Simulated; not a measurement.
# Ag3SiO3, PBE: a self-consistent calculation at fixed positions

Program: an electronic-structure code (development build), plane waves with its own PAW datasets. The cell is a known structure type with other elements put in, at an estimated volume. It was generated, and needn't be a real material.

## Input

Lengths are in Å, energies in eV and positions fractional. Keys for the starting density, mixing and convergence are left out.

```yaml
crystal:
  lattice:
    - [5.144719, 2.970306, 1.174536]
    - [-5.144719, 2.970306, 1.174536]
    - [0.0, -5.940611, 1.174536]
  atoms:
    - { symbol: Ag, position: [0.5005, 0.4995, 0.0] }
    - { symbol: Ag, position: [0.0, 0.5005, 0.4995] }
    - { symbol: Ag, position: [0.4995, 0.0, 0.5005] }
    - { symbol: Si, position: [0.0, 0.0, 0.0] }
    - { symbol: O, position: [0.862, 0.138, 0.0] }
    - { symbol: O, position: [0.0, 0.862, 0.138] }
    - { symbol: O, position: [0.138, 0.0, 0.862] }
kpoints:
  mp_grid: { grid: [6, 6, 6], shift: [0.5, 0.5, 0.5] }
magnetization:
  spin_polarized: false
scf:
  occupations: { method: fermi_dirac }
  lower_state_search: "off"
hamiltonian:
  pseudopotentials: { kind: paw }
  xc: pbe
basis:
  ecutwfc: 420
```

## Result

- Free energy: -25105.2161 eV per cell, -3586.4594 eV per atom (its zero depends on the PAW datasets)
- Energy extrapolated to zero smearing: -25105.2011 eV per cell
- Valence electrons: 79
- k-points at the start of the run: 28
- Spin: not polarised

Electrons near each atom are the smooth valence density's integral over a sphere (radii in Å: Ag 1.40, Si 1.40, O 0.95). The spheres may overlap, only waves up to 11 Å⁻¹ are summed, and the values aren't ionic charges.

| Atom | Electrons |
|---|---|
| Ag 1 | 17.93 |
| Ag 2 | 17.93 |
| Ag 3 | 17.93 |
| Si 4 | 9.51 |
| O 5 | 5.95 |
| O 6 | 5.95 |
| O 7 | 5.95 |

Long-wave Fourier components of the smooth valence density, as its integral over the cell times exp(-iG·r), in electrons:

| h k l | d, Å | Re | Im |
|---|---|---|---|
| 0 1 -1 | 5.145 | -7.69 | -3.09 |
| 1 0 -1 | 5.145 | -7.69 | 3.09 |
| 1 -1 0 | 5.145 | -7.69 | -3.09 |
| 0 1 0 | 3.277 | -1.18 | 0.00 |
| 1 0 0 | 3.277 | -1.18 | 0.00 |
| 0 0 1 | 3.277 | -1.18 | 0.00 |
| 1 1 -2 | 2.970 | -14.8 | 0.00 |
| 1 -2 1 | 2.970 | -14.8 | 0.00 |
| 2 -1 -1 | 2.970 | -14.8 | 0.00 |
| 1 1 -1 | 2.764 | 39.4 | 0.00 |
| 1 -1 1 | 2.764 | 39.4 | 0.00 |
| 1 -1 -1 | 2.764 | 39.4 | 0.00 |
| 0 2 -2 | 2.572 | 28.9 | -9.25 |
| 2 0 -2 | 2.572 | 28.9 | 9.25 |

This state isn't known to be the ground state.
